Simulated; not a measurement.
# F12K2Nb2, PBE: a self-consistent calculation at fixed positions

Program: an electronic-structure code (development build), plane waves with its own PAW datasets. The cell is a slab in vacuum. It was generated, and needn't be a real material.

## Input

Lengths are in Å, energies in eV and positions fractional. Keys for the starting density, mixing and convergence are left out.

```yaml
crystal:
  lattice:
    - [5.166403, 0.0, 0.0]
    - [0.085797, 5.220351, 0.0]
    - [0.0, 0.0, 23.40277907]
  atoms:
    - { symbol: F, position: [0.303137, 0.139351, 0.46717402] }
    - { symbol: F, position: [0.1403, 0.721469, 0.37610741] }
    - { symbol: F, position: [0.729126, 0.877545, 0.47014624] }
    - { symbol: F, position: [0.874365, 0.278112, 0.37299536] }
    - { symbol: F, position: [0.755285, 0.14299, 0.68775649] }
    - { symbol: F, position: [0.893978, 0.731932, 0.59329381] }
    - { symbol: F, position: [0.316124, 0.87915, 0.68688519] }
    - { symbol: F, position: [0.152, 0.288712, 0.58920646] }
    - { symbol: F, position: [0.312703, 0.725259, 0.52990619] }
    - { symbol: F, position: [0.70984, 0.704189, 0.31224351] }
    - { symbol: F, position: [0.736934, 0.309671, 0.53137002] }
    - { symbol: F, position: [0.284586, 0.300694, 0.31353692] }
    - { symbol: K, position: [0.503452, 0.500725, 0.42494241] }
    - { symbol: K, position: [0.530842, 0.509536, 0.63969405] }
    - { symbol: Nb, position: [0.009795, 0.006762, 0.53053629] }
    - { symbol: Nb, position: [0.995526, 0.010141, 0.31301519] }
kpoints:
  mp_grid: { grid: [4, 4, 1], shift: [0.5, 0.0, 0.0] }
magnetization:
  spin_polarized: false
scf:
  occupations: { method: fermi_dirac }
hamiltonian:
  pseudopotentials: { kind: paw }
  xc: pbe
basis:
  ecutwfc: 420
efield:
  axis: 3
  dipole_correction: true
```

## Result

- Free energy: -21881.0970 eV per cell, -1367.5686 eV per atom (its zero depends on the PAW datasets)
- Energy extrapolated to zero smearing: -21880.8283 eV per cell
- Valence electrons: 128
- k-points at the start of the run: 8
- Spin: not polarised

Electrons near each atom are the smooth valence density's integral over a sphere (radii in Å: F 0.96, K 1.40, Nb 1.40). The spheres may overlap, only waves up to 11 Å⁻¹ are summed, and the values aren't ionic charges.

| Atom | Electrons |
|---|---|
| F 1 | 6.62 |
| F 2 | 6.58 |
| F 3 | 6.62 |
| F 4 | 6.61 |
| F 5 | 6.40 |
| F 6 | 6.60 |
| F 7 | 6.40 |
| F 8 | 6.59 |
| F 9 | 6.62 |
| F 10 | 6.60 |
| F 11 | 6.63 |
| F 12 | 6.60 |
| K 13 | 7.88 |
| K 14 | 7.86 |
| Nb 15 | 10.77 |
| Nb 16 | 10.84 |

Long-wave Fourier components of the smooth valence density, as its integral over the cell times exp(-iG·r), in electrons:

| h k l | d, Å | Re | Im |
|---|---|---|---|
| 0 0 1 | 23.403 | -90.8 | -8.83 |
| 0 0 2 | 11.701 | 17.9 | 4.16 |
| 0 0 3 | 7.801 | 21.0 | 9.80 |
| 0 0 4 | 5.851 | -5.37 | -17.6 |
| 0 1 0 | 5.220 | 10.8 | -1.06 |
| 1 0 0 | 5.166 | 11.3 | 0.70 |
| 0 1 1 | 5.095 | -6.56 | 1.07 |
| 0 1 -1 | 5.095 | -5.32 | -0.06 |
| 1 0 1 | 5.044 | -8.86 | -9.63 |
| 1 0 -1 | 5.044 | -6.90 | 9.92 |
| 0 1 2 | 4.767 | 0.82 | 0.29 |
| 0 1 -2 | 4.767 | -0.97 | 0.43 |
| 1 0 2 | 4.726 | 1.91 | 2.84 |
| 1 0 -2 | 4.726 | 0.01 | -5.88 |

This state isn't known to be the ground state.
